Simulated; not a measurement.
# Dy4Ge4Al2, PBE: a self-consistent calculation at fixed positions

Program: an electronic-structure code (development build), plane waves with its own PAW datasets. The cell is strained, with displaced atoms. It was generated, and needn't be a real material.

## Input

Lengths are in Å, energies in eV and positions fractional. Keys for the starting density, mixing and convergence are left out.

```yaml
crystal:
  lattice:
    - [7.06086, 0.053327, -0.152273]
    - [0.053327, 6.977796, 0.011752]
    - [-0.09309, 0.007185, 4.444183]
  atoms:
    - { symbol: Dy, position: [0.153865, 0.681997, 0.534477] }
    - { symbol: Dy, position: [0.350736, 0.183646, 0.478443] }
    - { symbol: Dy, position: [0.857798, 0.288688, 0.552989] }
    - { symbol: Dy, position: [0.662813, 0.81827, 0.476643] }
    - { symbol: Ge, position: [0.657921, 0.124226, 0.999812] }
    - { symbol: Ge, position: [0.871857, 0.609712, 0.001617] }
    - { symbol: Ge, position: [0.375526, 0.881306, 0.018646] }
    - { symbol: Ge, position: [0.134972, 0.374888, 0.965336] }
    - { symbol: Al, position: [0.00419, 0.988042, 0.96598] }
    - { symbol: Al, position: [0.502838, 0.525635, 0.042324] }
kpoints:
  mp_grid: { grid: [3, 3, 4], shift: [0.5, 0.0, 0.0] }
magnetization:
  spin_polarized: false
scf:
  occupations: { method: fermi_dirac }
  lower_state_search: "off"
hamiltonian:
  pseudopotentials: { kind: paw }
  xc: pbe
basis:
  ecutwfc: 420
```

## Result

- Free energy: -60668.1765 eV per cell, -6066.8176 eV per atom (its zero depends on the PAW datasets)
- Energy extrapolated to zero smearing: -60666.6683 eV per cell
- Valence electrons: 142
- k-points at the start of the run: 19
- Spin: not polarised

Electrons near each atom are the smooth valence density's integral over a sphere (radii in Å: Dy 1.40, Ge 1.40, Al 1.40). The spheres may overlap, only waves up to 11 Å⁻¹ are summed, and the values aren't ionic charges.

| Atom | Electrons |
|---|---|
| Dy 1 | 17.93 |
| Dy 2 | 17.92 |
| Dy 3 | 18.01 |
| Dy 4 | 17.97 |
| Ge 5 | 13.09 |
| Ge 6 | 13.10 |
| Ge 7 | 13.11 |
| Ge 8 | 13.15 |
| Al 9 | 2.01 |
| Al 10 | 1.92 |

Long-wave Fourier components of the smooth valence density, as the integral over the cell of the density times exp(-iG·r), in electrons:

| h k l | d, Å | Re | Im |
|---|---|---|---|
| 1 0 0 | 7.056 | 2.77 | 1.40 |
| 0 1 0 | 6.977 | 2.59 | -1.89 |
| 1 1 0 | 5.000 | -32.7 | 1.49 |
| 1 -1 0 | 4.923 | -34.2 | 5.58 |
| 0 0 1 | 4.441 | -12.8 | 5.13 |
| 1 0 -1 | 3.833 | 0.27 | -8.45 |
| 0 1 1 | 3.753 | 1.75 | -6.30 |
| 0 1 -1 | 3.740 | -7.41 | 5.93 |
| 1 0 1 | 3.688 | 0.35 | 11.6 |
| 2 0 0 | 3.528 | -22.8 | 2.38 |
| 0 2 0 | 3.489 | -35.4 | -3.78 |
| 1 1 -1 | 3.366 | -5.03 | -9.24 |
| 1 -1 -1 | 3.352 | -4.84 | 6.75 |
| 1 1 1 | 3.276 | -5.54 | 2.64 |

This state isn't known to be the ground state. Spin polarisation was switched off, and a magnetic state may lie much lower.
